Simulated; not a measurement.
# Fe2PtCl6, PBEsol +U: a self-consistent calculation at fixed positions

Program: an electronic-structure code (development build), plane waves with its own PAW datasets. The cell is a known structure type with other elements put in, at an estimated volume. It was generated, and needn't be a real material.

## Input

Lengths are in Å, energies in eV and positions fractional. Keys for the starting density, mixing and convergence are left out.

```yaml
crystal:
  lattice:
    - [0.0, 4.45296503, 4.45296503]
    - [4.45296503, 0.0, 4.45296503]
    - [4.45296503, 4.45296503, 0.0]
  atoms:
    - { symbol: Fe, position: [0.25, 0.25, 0.25], spin: 4.0 }
    - { symbol: Fe, position: [0.75, 0.75, 0.75], spin: -4.0 }
    - { symbol: Pt, position: [0.0, 0.0, 0.0] }
    - { symbol: Cl, position: [0.76098, 0.23902, 0.23902] }
    - { symbol: Cl, position: [0.23902, 0.76098, 0.23902] }
    - { symbol: Cl, position: [0.23902, 0.76098, 0.76098] }
    - { symbol: Cl, position: [0.76098, 0.23902, 0.76098] }
    - { symbol: Cl, position: [0.23902, 0.23902, 0.76098] }
    - { symbol: Cl, position: [0.76098, 0.76098, 0.23902] }
kpoints:
  mp_grid: { grid: [4, 4, 4], shift: [0.0, 0.0, 0.0] }
magnetization:
  spin_polarized: true
scf:
  occupations: { method: methfessel_paxton, width: 0.029 }
hamiltonian:
  pseudopotentials: { kind: paw }
  xc: pbesol
  hubbard:
    projectors: all-electron-ortho-atomic
    sites:
      - { species: Fe, l: d, u_eff: 3.28 }
      - { species: Cl, l: p, u_eff: 0.0 }
    v: [{ species: [Fe, Cl], l: [d, p], v: 0.71, r_cut: 3.78 }]
basis:
  ecutwfc: 420
```

## Result

- Free energy: -27641.3450 eV per cell, -3071.2606 eV per atom (its zero depends on the PAW datasets)
- Energy extrapolated to zero smearing: -27641.3451 eV per cell
- Valence electrons: 92
- k-points at the start of the run: 8
- Spin: collinear
- Total spin moment of the cell: about 0.0 μB

Electrons near each atom are the smooth valence density's integral over a sphere (radii in Å: Fe 1.40, Pt 1.40, Cl 1.28). The spheres may overlap, only waves up to 11 Å⁻¹ are summed, and the values aren't ionic charges. The spin moments are the program's own, from other spheres that don't overlap.

| Atom | Electrons | Spin moment, μB |
|---|---|---|
| Fe 1 | 14.76 | 2.97 |
| Fe 2 | 14.76 | -2.97 |
| Pt 3 | 18.36 | 0.00 |
| Cl 4 | 6.42 | 0.00 |
| Cl 5 | 6.42 | 0.00 |
| Cl 6 | 6.42 | 0.00 |
| Cl 7 | 6.42 | 0.00 |
| Cl 8 | 6.42 | 0.00 |
| Cl 9 | 6.42 | 0.00 |

Long-wave Fourier components of the smooth valence density, as its integral over the cell times exp(-iG·r), in electrons:

| h k l | d, Å | Re | Im |
|---|---|---|---|
| 0 0 1 | 5.142 | 17.1 | 0.00 |
| 0 1 0 | 5.142 | 17.1 | 0.00 |
| 1 0 0 | 5.142 | 17.1 | 0.00 |
| 1 1 1 | 5.142 | 17.1 | 0.00 |
| 0 1 1 | 4.453 | -2.77 | 0.00 |
| 1 0 1 | 4.453 | -2.77 | 0.00 |
| 1 1 0 | 4.453 | -2.77 | 0.00 |
| 0 1 -1 | 3.149 | 27.2 | 0.00 |
| 1 0 -1 | 3.149 | 27.2 | 0.00 |
| 1 1 2 | 3.149 | 27.2 | 0.00 |
| 1 2 1 | 3.149 | 27.2 | 0.00 |
| 1 -1 0 | 3.149 | 27.2 | 0.00 |
| 2 1 1 | 3.149 | 27.2 | 0.00 |
| 0 1 2 | 2.685 | 9.26 | 0.00 |

This state isn't known to be the ground state.
